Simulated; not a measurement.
# CdN2Br2, PBEsol: a self-consistent calculation at fixed positions

Program: an electronic-structure code (development build), plane waves with its own PAW datasets. The cell is strained, with displaced atoms. It was generated, and needn't be a real material.

## Input

Lengths are in Å, energies in eV and positions fractional. Keys for the starting density, mixing and convergence are left out.

```yaml
crystal:
  lattice:
    - [-4.119022, -0.071489, 0.022291]
    - [-0.097072, -4.250024, 4.223778]
    - [0.050925, 4.365511, 4.339265]
  atoms:
    - { symbol: Cd, position: [0.983152, 0.985382, 0.97708] }
    - { symbol: "N", position: [0.990766, 0.751632, 0.253893] }
    - { symbol: "N", position: [0.961697, 0.241895, 0.750296] }
    - { symbol: Br, position: [0.470898, 0.273163, 0.235343] }
    - { symbol: Br, position: [0.433975, 0.759549, 0.766531] }
kpoints:
  mp_grid: { grid: [5, 3, 3], shift: [0.5, 0.0, 0.5] }
magnetization:
  spin_polarized: false
scf:
  occupations: { method: fermi_dirac }
  lower_state_search: "off"
hamiltonian:
  pseudopotentials: { kind: paw }
  xc: pbesol
basis:
  ecutwfc: 420
```

## Result

- Free energy: -14402.1701 eV per cell, -2880.4340 eV per atom (its zero depends on the PAW datasets)
- Energy extrapolated to zero smearing: -14401.9311 eV per cell
- Valence electrons: 44
- k-points at the start of the run: 23
- Spin: not polarised

Electrons near each atom are the smooth valence density's integral over a sphere (radii in Å: Cd 1.40, N 1.02, Br 1.40). The spheres may overlap, only waves up to 11 Å⁻¹ are summed, and the values aren't ionic charges.

| Atom | Electrons |
|---|---|
| Cd 1 | 18.78 |
| N 2 | 4.12 |
| N 3 | 4.18 |
| Br 4 | 5.78 |
| Br 5 | 5.89 |

Long-wave Fourier components of the smooth valence density, as its integral over the cell times exp(-iG·r), in electrons:

| h k l | d, Å | Re | Im |
|---|---|---|---|
| 0 0 1 | 6.154 | 18.6 | 2.54 |
| 0 1 0 | 5.989 | 17.4 | 1.65 |
| 0 1 -1 | 4.305 | 16.8 | -1.96 |
| 0 1 1 | 4.280 | 14.7 | 4.79 |
| 1 0 0 | 4.117 | 15.2 | 0.28 |
| 1 0 -1 | 3.449 | 13.6 | -0.90 |
| 1 1 0 | 3.445 | 16.1 | 3.18 |
| 1 0 1 | 3.396 | 13.3 | 3.49 |
| 1 -1 0 | 3.343 | 13.3 | -0.02 |
| 0 0 2 | 3.077 | 0.95 | 4.13 |
| 1 1 -1 | 3.028 | 1.91 | -1.54 |
| 0 2 0 | 2.995 | 1.46 | 3.34 |
| 1 1 1 | 2.984 | 24.2 | 6.50 |
| 1 -1 -1 | 2.950 | 24.3 | 1.31 |

This state isn't known to be the ground state.
